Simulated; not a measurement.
# Cs2MoCl6, a composed functional: a self-consistent calculation at fixed positions

Program: an electronic-structure code (development build), plane waves with its own PAW datasets. The cell is strained, with displaced atoms. It was generated, and needn't be a real material.

## Input

Lengths are in Å, energies in eV and positions fractional. Keys for the starting density, mixing and convergence are left out.

```yaml
crystal:
  lattice:
    - [0.010213, 5.068261, 5.048]
    - [5.035623, 0.026821, 5.031392]
    - [5.136662, 5.152692, -0.074219]
  atoms:
    - { symbol: Cs, position: [0.257399, 0.241061, 0.263733] }
    - { symbol: Cs, position: [0.755644, 0.706376, 0.747692] }
    - { symbol: Mo, position: [0.035468, 0.996443, 0.986361] }
    - { symbol: Cl, position: [0.250556, 0.769882, 0.202991] }
    - { symbol: Cl, position: [0.259891, 0.777227, 0.733965] }
    - { symbol: Cl, position: [0.753662, 0.237575, 0.747617] }
    - { symbol: Cl, position: [0.813683, 0.169118, 0.233533] }
    - { symbol: Cl, position: [0.250912, 0.212542, 0.779817] }
    - { symbol: Cl, position: [0.812311, 0.770835, 0.21999] }
kpoints:
  mp_grid: { grid: [3, 3, 3], shift: [0.0, 0.0, 0.5] }
magnetization:
  spin_polarized: false
scf:
  occupations: { method: fermi_dirac, width: 0.0725 }
  lower_state_search: "off"
hamiltonian:
  pseudopotentials: { kind: paw }
  xc: { exchange: r2scan, correlation: pbesol }
basis:
  ecutwfc: 500
```

## Result

- Free energy: -22899.9883 eV per cell, -2544.4431 eV per atom (its zero depends on the PAW datasets)
- Energy extrapolated to zero smearing: -22899.8792 eV per cell
- Valence electrons: 74
- k-points at the start of the run: 14
- Spin: not polarised

Electrons near each atom are the smooth valence density's integral over a sphere (radii in Å: Cs 1.40, Mo 1.40, Cl 1.28). The spheres may overlap, only waves up to 11 Å⁻¹ are summed, and the values aren't ionic charges.

| Atom | Electrons |
|---|---|
| Cs 1 | 6.69 |
| Cs 2 | 6.70 |
| Mo 3 | 13.03 |
| Cl 4 | 6.39 |
| Cl 5 | 6.29 |
| Cl 6 | 6.23 |
| Cl 7 | 6.43 |
| Cl 8 | 6.38 |
| Cl 9 | 6.36 |

Long-wave Fourier components of the smooth valence density, as the integral over the cell of the density times exp(-iG·r), in electrons:

| h k l | d, Å | Re | Im |
|---|---|---|---|
| 0 0 1 | 5.971 | 14.8 | 1.38 |
| 1 1 1 | 5.856 | 18.3 | -1.10 |
| 1 0 0 | 5.841 | 15.4 | -3.35 |
| 0 1 0 | 5.816 | 17.3 | 0.79 |
| 1 0 1 | 5.096 | 9.92 | -5.77 |
| 0 1 1 | 5.080 | 11.4 | -1.06 |
| 1 1 0 | 5.076 | 11.0 | -3.22 |
| 1 1 2 | 3.637 | 8.73 | -4.75 |
| 1 0 -1 | 3.623 | 9.13 | 0.25 |
| 0 1 -1 | 3.616 | 8.58 | 2.72 |
| 2 1 1 | 3.577 | 8.55 | -2.47 |
| 1 2 1 | 3.559 | 9.45 | 1.11 |
| 1 -1 0 | 3.559 | 9.09 | -3.09 |
| 1 0 2 | 3.104 | 6.57 | -1.45 |

This state isn't known to be the ground state.
